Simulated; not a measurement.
# Pd8S8, a composed functional: a self-consistent calculation at fixed positions

Program: an electronic-structure code (development build), plane waves with its own PAW datasets. The cell matches entry 1011155 of the Crystallography Open Database, at 1.046 times its volume per atom.

## Input

Lengths are in Å, energies in eV and positions fractional. Keys for the starting density, mixing and convergence are left out.

```yaml
crystal:
  lattice:
    - [6.526833, 0.0, 0.0]
    - [0.0, 6.526833, 0.0]
    - [0.0, 0.0, 6.729844]
  atoms:
    - { symbol: Pd, position: [0.0, 0.0, 0.25] }
    - { symbol: Pd, position: [0.0, 0.0, 0.75] }
    - { symbol: Pd, position: [0.0, 0.5, 0.0] }
    - { symbol: Pd, position: [0.5, 0.0, 0.5] }
    - { symbol: Pd, position: [0.475, 0.25, 0.0] }
    - { symbol: Pd, position: [0.75, 0.475, 0.5] }
    - { symbol: Pd, position: [0.525, 0.75, 0.0] }
    - { symbol: Pd, position: [0.25, 0.525, 0.5] }
    - { symbol: S, position: [0.2, 0.32, 0.22] }
    - { symbol: S, position: [0.68, 0.2, 0.72] }
    - { symbol: S, position: [0.8, 0.68, 0.22] }
    - { symbol: S, position: [0.32, 0.8, 0.72] }
    - { symbol: S, position: [0.8, 0.68, 0.78] }
    - { symbol: S, position: [0.32, 0.8, 0.28] }
    - { symbol: S, position: [0.2, 0.32, 0.78] }
    - { symbol: S, position: [0.68, 0.2, 0.28] }
kpoints:
  mp_grid: { grid: [3, 3, 3], shift: [0.5, 0.5, 0.0] }
magnetization:
  spin_polarized: false
scf:
  occupations: { method: fermi_dirac, width: 0.0839 }
  lower_state_search: "off"
hamiltonian:
  pseudopotentials: { kind: paw }
  xc:
    exchange: { pbe: { weight: 1.0, kappa: 0.806, mu: 0.2494 } }
    correlation: { pbe: { weight: 1.0, beta: 0.0425 } }
basis:
  ecutwfc: 420
```

## Result

- Free energy: -63338.3594 eV per cell, -3958.6475 eV per atom (its zero depends on the PAW datasets)
- Energy extrapolated to zero smearing: -63338.3457 eV per cell
- Valence electrons: 192
- k-points at the start of the run: 6
- Spin: not polarised

Electrons near each atom are the smooth valence density's integral over a sphere (radii in Å: Pd 1.40, S 1.32). The spheres may overlap, only waves up to 11 Å⁻¹ are summed, and the values aren't ionic charges.

| Atom | Electrons |
|---|---|
| Pd 1 | 17.20 |
| Pd 2 | 17.20 |
| Pd 3 | 17.64 |
| Pd 4 | 17.64 |
| Pd 5 | 17.46 |
| Pd 6 | 17.46 |
| Pd 7 | 17.46 |
| Pd 8 | 17.46 |
| S 9 | 5.51 |
| S 10 | 5.51 |
| S 11 | 5.51 |
| S 12 | 5.51 |
| S 13 | 5.51 |
| S 14 | 5.51 |
| S 15 | 5.51 |
| S 16 | 5.51 |

Long-wave Fourier components of the smooth valence density, as its integral over the cell times exp(-iG·r), in electrons:

| h k l | d, Å | Re | Im |
|---|---|---|---|
| 0 1 0 | 6.527 | -1.89 | 0.00 |
| 1 0 0 | 6.527 | -1.89 | 0.00 |
| 0 1 1 | 4.685 | -2.71 | 0.00 |
| 0 1 -1 | 4.685 | -2.71 | 0.00 |
| 1 0 1 | 4.685 | 2.71 | 0.00 |
| 1 0 -1 | 4.685 | 2.71 | 0.00 |
| 1 1 0 | 4.615 | -4.37 | 0.00 |
| 1 -1 0 | 4.615 | -4.37 | 0.00 |
| 1 1 1 | 3.806 | -13.0 | 0.00 |
| 1 1 -1 | 3.806 | -13.0 | 0.00 |
| 1 -1 1 | 3.806 | 13.0 | 0.00 |
| 1 -1 -1 | 3.806 | 13.0 | 0.00 |
| 0 0 2 | 3.365 | 27.8 | 0.00 |
| 0 2 0 | 3.263 | 31.4 | 0.00 |

This state isn't known to be the ground state.
